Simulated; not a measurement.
# Hg2O8C2Li2, r2SCAN: a self-consistent calculation at fixed positions

Program: an electronic-structure code (development build), plane waves with its own PAW datasets. The cell is a crystal's, with a point defect. It was generated, and needn't be a real material.

## Input

Lengths are in Å, energies in eV and positions fractional. Keys for the starting density, mixing and convergence are left out.

```yaml
crystal:
  lattice:
    - [4.397453, 0.054121, 0.015549]
    - [0.054121, 4.468164, -0.05882]
    - [0.027248, -0.103072, 7.799895]
  atoms:
    - { symbol: Hg, position: [0.499279, 0.990793, 0.164128] }
    - { symbol: Hg, position: [0.971221, 0.46876, 0.84368] }
    - { symbol: O, position: [0.976089, 0.488444, 0.262349] }
    - { symbol: C, position: [0.491466, 0.980661, 0.737111] }
    - { symbol: O, position: [0.14523, 0.285303, 0.147939] }
    - { symbol: C, position: [0.29504, 0.808411, 0.852901] }
    - { symbol: O, position: [0.833628, 0.678556, 0.142633] }
    - { symbol: O, position: [0.67284, 0.179725, 0.869734] }
    - { symbol: O, position: [0.198021, 0.703063, 0.374097] }
    - { symbol: O, position: [0.700305, 0.794474, 0.624359] }
    - { symbol: O, position: [0.813143, 0.302505, 0.385255] }
    - { symbol: O, position: [0.316157, 0.195733, 0.646552] }
    - { symbol: Li, position: [0.482518, 0.51034, 0.505737] }
    - { symbol: Li, position: [0.003381, 0.013141, 0.504107] }
kpoints:
  mp_grid: { grid: [4, 4, 3], shift: [0.0, 0.5, 0.0] }
magnetization:
  spin_polarized: false
scf:
  occupations: { method: fermi_dirac }
  lower_state_search: "off"
hamiltonian:
  pseudopotentials: { kind: paw }
  xc: r2scan
basis:
  ecutwfc: 500
```

## Result

- Free energy: -33095.4205 eV per cell, -2363.9586 eV per atom (its zero depends on the PAW datasets)
- Energy extrapolated to zero smearing: -33095.3661 eV per cell
- Valence electrons: 102
- k-points at the start of the run: 24
- Spin: not polarised

Electrons near each atom are the smooth valence density's integral over a sphere (radii in Å: Hg 1.40, O 0.95, C 1.06, Li 1.40). The spheres may overlap, only waves up to 11 Å⁻¹ are summed, and the values aren't ionic charges.

| Atom | Electrons |
|---|---|
| Hg 1 | 18.66 |
| Hg 2 | 18.90 |
| O 3 | 5.85 |
| C 4 | 4.68 |
| O 5 | 5.71 |
| C 6 | 3.66 |
| O 7 | 5.74 |
| O 8 | 5.78 |
| O 9 | 5.55 |
| O 10 | 5.74 |
| O 11 | 5.64 |
| O 12 | 5.81 |
| Li 13 | 4.13 |
| Li 14 | 4.13 |

Long-wave Fourier components of the smooth valence density, as its integral over the cell times exp(-iG·r), in electrons:

| h k l | d, Å | Re | Im |
|---|---|---|---|
| 0 0 1 | 7.798 | 10.7 | -3.42 |
| 0 1 0 | 4.466 | -1.79 | -4.26 |
| 1 0 0 | 4.396 | 4.15 | 5.11 |
| 0 1 -1 | 3.921 | -4.00 | 5.21 |
| 0 0 2 | 3.899 | -19.6 | -1.28 |
| 1 0 1 | 3.842 | -1.05 | 8.47 |
| 0 1 1 | 3.832 | 3.99 | -11.5 |
| 1 0 -1 | 3.817 | 3.79 | -3.14 |
| 1 1 0 | 3.172 | -33.2 | -6.33 |
| 1 -1 0 | 3.095 | -31.1 | 0.08 |
| 0 1 -2 | 2.976 | -4.42 | 24.1 |
| 1 1 -1 | 2.952 | -16.8 | -2.82 |
| 1 0 2 | 2.928 | -4.11 | 22.3 |
| 1 1 1 | 2.925 | -17.5 | -0.35 |

This state isn't known to be the ground state.
